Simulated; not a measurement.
# Au3In3La3, PBE: a self-consistent calculation at fixed positions

Program: an electronic-structure code (development build), plane waves with its own PAW datasets. The cell is strained, with displaced atoms. It was generated, and needn't be a real material.

## Input

Lengths are in Å, energies in eV and positions fractional. Keys for the starting density, mixing and convergence are left out.

```yaml
crystal:
  lattice:
    - [7.684848, -0.004534, 0.089589]
    - [-3.846351, 6.755694, 0.074117]
    - [0.050029, 0.076677, 4.253688]
  atoms:
    - { symbol: Au, position: [0.999993, 0.965055, 0.442051] }
    - { symbol: In, position: [0.264585, 0.048762, 0.967242] }
    - { symbol: In, position: [0.760427, 0.788804, 0.029138] }
    - { symbol: In, position: [0.02907, 0.245194, 0.008676] }
    - { symbol: Au, position: [0.373713, 0.689968, 0.017822] }
    - { symbol: Au, position: [0.705591, 0.355294, 0.971775] }
    - { symbol: La, position: [0.617495, 0.977873, 0.500175] }
    - { symbol: La, position: [0.434868, 0.456611, 0.481482] }
    - { symbol: La, position: [0.989845, 0.603752, 0.531562] }
kpoints:
  mp_grid: { grid: [3, 3, 4], shift: [0.5, 0.5, 0.5] }
magnetization:
  spin_polarized: false
scf:
  occupations: { method: fermi_dirac }
  lower_state_search: "off"
hamiltonian:
  pseudopotentials: { kind: paw }
  xc: pbe
basis:
  ecutwfc: 420
```

## Result

- Free energy: -74996.0626 eV per cell, -8332.8958 eV per atom (its zero depends on the PAW datasets)
- Energy extrapolated to zero smearing: -74995.9824 eV per cell
- Valence electrons: 129
- k-points at the start of the run: 18
- Spin: not polarised

Electrons near each atom are the smooth valence density's integral over a sphere (radii in Å: Au 1.40, In 1.40, La 1.40). The spheres may overlap, only waves up to 11 Å⁻¹ are summed, and the values aren't ionic charges.

| Atom | Electrons |
|---|---|
| Au 1 | 18.16 |
| In 2 | 11.54 |
| In 3 | 11.83 |
| In 4 | 11.55 |
| Au 5 | 18.01 |
| Au 6 | 17.90 |
| La 7 | 8.31 |
| La 8 | 8.27 |
| La 9 | 8.30 |

Long-wave Fourier components of the smooth valence density, as its integral over the cell times exp(-iG·r), in electrons:

| h k l | d, Å | Re | Im |
|---|---|---|---|
| 0 1 0 | 6.750 | 7.21 | 6.51 |
| 1 -1 0 | 6.683 | 12.3 | 2.30 |
| 1 0 0 | 6.672 | 5.62 | 5.16 |
| 0 0 1 | 4.251 | 25.2 | -4.06 |
| 1 -2 0 | 3.886 | 32.8 | -7.78 |
| 1 1 0 | 3.880 | 21.0 | -12.4 |
| 2 -1 0 | 3.842 | 24.2 | -9.13 |
| 0 1 1 | 3.656 | -5.84 | -10.8 |
| 1 0 1 | 3.648 | -14.3 | -3.67 |
| 1 -1 1 | 3.591 | -5.81 | -3.57 |
| 1 -1 -1 | 3.582 | -16.8 | 12.7 |
| 0 1 -1 | 3.541 | -16.1 | -1.64 |
| 1 0 -1 | 3.525 | -13.3 | 3.46 |
| 0 2 0 | 3.375 | 0.16 | 7.00 |

This state isn't known to be the ground state.
